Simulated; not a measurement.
# Bi2Te4B, PBE0: a self-consistent calculation at fixed positions

Program: an electronic-structure code (development build), plane waves with its own PAW datasets. The cell is a crystal's, with a point defect. It was generated, and needn't be a real material.

## Input

Lengths are in Å, energies in eV and positions fractional. Keys for the starting density, mixing and convergence are left out.

```yaml
crystal:
  lattice:
    - [4.242875, -0.001169, -0.002468]
    - [-2.12245, 3.674851, 0.001976]
    - [-2.12931, 1.227957, 12.950551]
  atoms:
    - { symbol: Bi, position: [0.305837, 0.723693, 0.863365] }
    - { symbol: Te, position: [0.69825, 0.288246, 0.134822] }
    - { symbol: Bi, position: [0.434206, 0.574533, 0.280387] }
    - { symbol: Te, position: [0.586526, 0.458065, 0.725457] }
    - { symbol: B, position: [0.005895, 0.010795, 0.999421] }
    - { symbol: Te, position: [0.144524, 0.867413, 0.405732] }
    - { symbol: Te, position: [0.835857, 0.112153, 0.586755] }
kpoints:
  mp_grid: { grid: [3, 3, 1], shift: [0, 0, 0] }
magnetization:
  spin_polarized: false
scf:
  occupations: { method: fermi_dirac, width: 0.1383 }
hamiltonian:
  pseudopotentials: { kind: paw }
  xc: pbe0
basis:
  ecutwfc: 420
```

## Result

The hybrid ran on the mesh above. Its free energy and density were then corrected to a 5×5×2 mesh, by adding the change that a PBE run showed between the two meshes.

- Free energy: -52880.0206 eV per cell, -7554.2887 eV per atom (its zero depends on the PAW datasets)
- Valence electrons: 97
- k-points at the start of the run: 5
- Spin: not polarised

Electrons near each atom are the smooth valence density's integral over a sphere (radii in Å: Bi 1.40, Te 1.40, B 1.15). The spheres may overlap, only waves up to 11 Å⁻¹ are summed, and the values aren't ionic charges.

| Atom | Electrons |
|---|---|
| Bi 1 | 12.75 |
| Te 2 | 14.02 |
| Bi 3 | 12.80 |
| Te 4 | 14.03 |
| B 5 | 1.97 |
| Te 6 | 14.10 |
| Te 7 | 14.03 |

Long-wave Fourier components of the smooth valence density, as its integral over the cell times exp(-iG·r), in electrons:

| h k l | d, Å | Re | Im |
|---|---|---|---|
| 0 0 1 | 12.949 | -8.63 | -0.15 |
| 0 0 2 | 6.474 | -14.4 | -0.24 |
| 0 0 3 | 4.316 | -2.71 | -2.60 |
| 1 -1 -1 | 3.659 | -4.51 | -3.51 |
| 0 1 0 | 3.658 | -5.78 | 1.05 |
| 1 0 0 | 3.657 | -10.7 | 3.95 |
| 0 1 1 | 3.611 | -10.9 | -3.16 |
| 1 -1 0 | 3.610 | -5.94 | -1.70 |
| 1 0 -1 | 3.610 | -5.65 | 1.39 |
| 1 -1 -2 | 3.439 | -13.7 | 0.85 |
| 0 1 -1 | 3.436 | -10.9 | -0.89 |
| 1 0 1 | 3.435 | -14.0 | -1.34 |
| 0 1 2 | 3.322 | -8.82 | -0.91 |
| 1 0 -2 | 3.322 | -13.0 | -1.91 |

This state isn't known to be the ground state.
